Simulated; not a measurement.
# Ni4Ge4Ho4, PBE: a self-consistent calculation at fixed positions

Program: an electronic-structure code (development build), plane waves with its own PAW datasets. The cell is a known structure type with other elements put in, then strained and with its atoms displaced. It was generated, and needn't be a real material.

## Input

Lengths are in Å, energies in eV and positions fractional. Keys for the starting density, mixing and convergence are left out.

```yaml
crystal:
  lattice:
    - [6.75543, 0.129001, -0.036954]
    - [0.075328, 3.990174, -0.16581]
    - [-0.042746, -0.328459, 8.062236]
  atoms:
    - { symbol: Ni, position: [0.173801, 0.224997, 0.075501] }
    - { symbol: Ni, position: [0.390194, 0.765256, 0.5997] }
    - { symbol: Ni, position: [0.623983, 0.321505, 0.436735] }
    - { symbol: Ni, position: [0.840328, 0.759713, 0.935673] }
    - { symbol: Ge, position: [0.268103, 0.22411, 0.366846] }
    - { symbol: Ge, position: [0.233758, 0.798737, 0.880604] }
    - { symbol: Ge, position: [0.754617, 0.279888, 0.103122] }
    - { symbol: Ge, position: [0.713055, 0.767665, 0.62513] }
    - { symbol: Ho, position: [0.061548, 0.202828, 0.648303] }
    - { symbol: Ho, position: [0.467406, 0.738122, 0.172667] }
    - { symbol: Ho, position: [0.519277, 0.246165, 0.823148] }
    - { symbol: Ho, position: [0.961891, 0.642173, 0.322137] }
kpoints:
  mp_grid: { grid: [3, 5, 3], shift: [0.0, 0.0, 0.5] }
magnetization:
  spin_polarized: false
scf:
  occupations: { method: fermi_dirac }
  lower_state_search: "off"
hamiltonian:
  pseudopotentials: { kind: paw }
  xc: pbe
basis:
  ecutwfc: 420
```

## Result

- Free energy: -85811.1819 eV per cell, -7150.9318 eV per atom (its zero depends on the PAW datasets)
- Energy extrapolated to zero smearing: -85809.8622 eV per cell
- Valence electrons: 212
- k-points at the start of the run: 23
- Spin: not polarised

Electrons near each atom are the smooth valence density's integral over a sphere (radii in Å: Ni 1.38, Ge 1.40, Ho 1.40). The spheres may overlap, only waves up to 11 Å⁻¹ are summed, and the values aren't ionic charges.

| Atom | Electrons |
|---|---|
| Ni 1 | 17.66 |
| Ni 2 | 17.79 |
| Ni 3 | 17.59 |
| Ni 4 | 17.49 |
| Ge 5 | 13.23 |
| Ge 6 | 13.22 |
| Ge 7 | 13.21 |
| Ge 8 | 13.30 |
| Ho 9 | 19.07 |
| Ho 10 | 19.13 |
| Ho 11 | 19.18 |
| Ho 12 | 19.13 |

Long-wave Fourier components of the smooth valence density, as its integral over the cell times exp(-iG·r), in electrons:

| h k l | d, Å | Re | Im |
|---|---|---|---|
| 0 0 1 | 8.041 | 0.95 | 1.26 |
| 1 0 0 | 6.752 | -12.4 | -4.05 |
| 1 0 -1 | 5.192 | 5.65 | 5.55 |
| 1 0 1 | 5.149 | 7.19 | -6.31 |
| 0 0 2 | 4.021 | 4.33 | -7.86 |
| 0 1 0 | 3.978 | -3.68 | -1.59 |
| 0 1 -1 | 3.688 | 13.1 | -15.9 |
| 1 1 0 | 3.485 | -9.67 | -18.8 |
| 1 0 -2 | 3.467 | 9.52 | 4.46 |
| 0 1 1 | 3.455 | 1.75 | 22.1 |
| 1 0 2 | 3.442 | -3.30 | 12.4 |
| 2 0 0 | 3.376 | -0.12 | -3.96 |
| 1 -1 0 | 3.373 | 10.4 | -12.9 |
| 1 1 -1 | 3.290 | 1.55 | -0.48 |

This state isn't known to be the ground state.
